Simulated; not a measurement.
# Tl2Ir4S7, a composed functional: a self-consistent calculation at fixed positions

Program: an electronic-structure code (development build), plane waves with its own PAW datasets. The cell is a crystal's, with a point defect. It was generated, and needn't be a real material.

## Input

Lengths are in Å, energies in eV and positions fractional. Keys for the starting density, mixing and convergence are left out.

```yaml
crystal:
  lattice:
    - [-0.347752, 7.239372, 0.065103]
    - [7.055584, -0.347752, 0.002735]
    - [3.351919, 3.398268, -4.984087]
  atoms:
    - { symbol: Tl, position: [0.010509, 0.998869, 0.005056] }
    - { symbol: Tl, position: [0.760562, 0.259769, 0.487741] }
    - { symbol: Ir, position: [0.8722, 0.631032, 0.755695] }
    - { symbol: Ir, position: [0.362163, 0.615075, 0.244919] }
    - { symbol: Ir, position: [0.37677, 0.611872, 0.760912] }
    - { symbol: Ir, position: [0.377968, 0.129209, 0.240307] }
    - { symbol: S, position: [0.634908, 0.423208, 0.208147] }
    - { symbol: S, position: [0.135193, 0.394475, 0.713314] }
    - { symbol: S, position: [0.148937, 0.381686, 0.233498] }
    - { symbol: S, position: [0.148346, 0.874567, 0.71436] }
    - { symbol: S, position: [0.125474, 0.869825, 0.264154] }
    - { symbol: S, position: [0.604879, 0.370825, 0.778011] }
    - { symbol: S, position: [0.608387, 0.8253, 0.777628] }
kpoints:
  mp_grid: { grid: [3, 3, 4], shift: [0.0, 0.5, 0.0] }
magnetization:
  spin_polarized: false
scf:
  occupations: { method: fermi_dirac }
  lower_state_search: "off"
hamiltonian:
  pseudopotentials: { kind: paw }
  xc: { exchange: pbe, correlation: lda }
basis:
  ecutwfc: 420
```

## Result

- Free energy: -77607.5143 eV per cell, -5969.8088 eV per atom (its zero depends on the PAW datasets)
- Energy extrapolated to zero smearing: -77607.4170 eV per cell
- Valence electrons: 136
- k-points at the start of the run: 19
- Spin: not polarised

Electrons near each atom are the smooth valence density's integral over a sphere (radii in Å: Tl 1.40, Ir 1.40, S 1.32). The spheres may overlap, only waves up to 11 Å⁻¹ are summed, and the values aren't ionic charges.

| Atom | Electrons |
|---|---|
| Tl 1 | 11.76 |
| Tl 2 | 11.72 |
| Ir 3 | 16.15 |
| Ir 4 | 16.14 |
| Ir 5 | 16.07 |
| Ir 6 | 16.06 |
| S 7 | 5.64 |
| S 8 | 5.62 |
| S 9 | 5.78 |
| S 10 | 5.62 |
| S 11 | 5.73 |
| S 12 | 5.68 |
| S 13 | 5.72 |

Long-wave Fourier components of the smooth valence density, as its integral over the cell times exp(-iG·r), in electrons:

| h k l | d, Å | Re | Im |
|---|---|---|---|
| 1 0 0 | 5.909 | -7.40 | -16.2 |
| 1 0 1 | 5.806 | -17.9 | 5.61 |
| 0 1 0 | 5.764 | -17.8 | 7.90 |
| 0 1 1 | 5.752 | -16.2 | -7.39 |
| 1 -1 0 | 5.298 | 3.81 | -5.20 |
| 0 0 1 | 5.017 | 3.55 | 3.10 |
| 1 1 1 | 4.807 | 2.03 | -4.22 |
| 1 -1 -1 | 3.665 | 20.3 | -2.39 |
| 1 -1 1 | 3.621 | 13.8 | 0.70 |
| 2 0 1 | 3.606 | 19.5 | 2.88 |
| 0 2 1 | 3.515 | 12.9 | -5.45 |
| 1 1 0 | 3.495 | 19.0 | 0.65 |
| 1 1 2 | 3.447 | 12.8 | -1.73 |
| 2 -1 0 | 3.187 | 23.0 | -19.4 |

This state isn't known to be the ground state.
